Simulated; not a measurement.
# B2DyGe3, HSE06: a self-consistent calculation at fixed positions

Program: an electronic-structure code (development build), plane waves with its own PAW datasets. The cell is a known structure type with other elements put in, at an estimated volume. It was generated, and needn't be a real material.

## Input

Lengths are in Å, energies in eV and positions fractional. Keys for the starting density, mixing and convergence are left out.

```yaml
crystal:
  lattice:
    - [5.371794, 0.0, 0.0]
    - [-2.685897, 4.652115, 0.0]
    - [0.0, 0.0, 3.467285]
  atoms:
    - { symbol: B, position: [0.3333, 0.6667, 0.0] }
    - { symbol: B, position: [0.6666, 0.3333, 0.0] }
    - { symbol: Dy, position: [0.0, 0.0, 0.0] }
    - { symbol: Ge, position: [0.5, 0.0, 0.5] }
    - { symbol: Ge, position: [0.5, 0.5, 0.5] }
    - { symbol: Ge, position: [0.0, 0.5, 0.5] }
kpoints:
  mp_grid: { grid: [2, 2, 3], shift: [0, 0, 0] }
magnetization:
  spin_polarized: false
scf:
  occupations: { method: cold, width: 0.02 }
hamiltonian:
  pseudopotentials: { kind: paw }
  xc: hse06
basis:
  ecutwfc: 420
```

## Result

The hybrid ran on the mesh above. Its free energy and density were then corrected to a 4×4×5 mesh, by adding the change that a PBE run showed between the two meshes.

- Free energy: -23796.4943 eV per cell, -3966.0824 eV per atom (its zero depends on the PAW datasets)
- Valence electrons: 68
- Spin: not polarised

Electrons near each atom are the smooth valence density's integral over a sphere (radii in Å: B 1.15, Dy 1.40, Ge 1.40). The spheres may overlap, only waves up to 11 Å⁻¹ are summed, and the values aren't ionic charges.

| Atom | Electrons |
|---|---|
| B 1 | 2.75 |
| B 2 | 2.75 |
| Dy 3 | 18.08 |
| Ge 4 | 13.25 |
| Ge 5 | 13.24 |
| Ge 6 | 13.25 |

Long-wave Fourier components of the smooth valence density, as its integral over the cell times exp(-iG·r), in electrons:

| h k l | d, Å | Re | Im |
|---|---|---|---|
| 0 1 0 | 4.652 | 2.20 | 0.00 |
| 1 0 0 | 4.652 | 2.17 | 0.00 |
| 1 -1 0 | 4.652 | 2.20 | 0.00 |
| 0 0 1 | 3.467 | -13.9 | 0.00 |
| 0 1 1 | 2.780 | 20.0 | 0.00 |
| 0 1 -1 | 2.780 | 20.0 | 0.00 |
| 1 0 1 | 2.780 | 20.0 | 0.00 |
| 1 0 -1 | 2.780 | 20.0 | 0.00 |
| 1 -1 1 | 2.780 | 20.0 | 0.00 |
| 1 -1 -1 | 2.780 | 20.0 | 0.00 |
| 1 1 0 | 2.686 | 4.92 | 0.00 |
| 1 -2 0 | 2.686 | 4.92 | 0.00 |
| 2 -1 0 | 2.686 | 4.92 | 0.00 |
| 0 2 0 | 2.326 | 34.1 | 0.00 |

A later search on this cell and these settings reached a lower state, so the state above isn't the ground state.
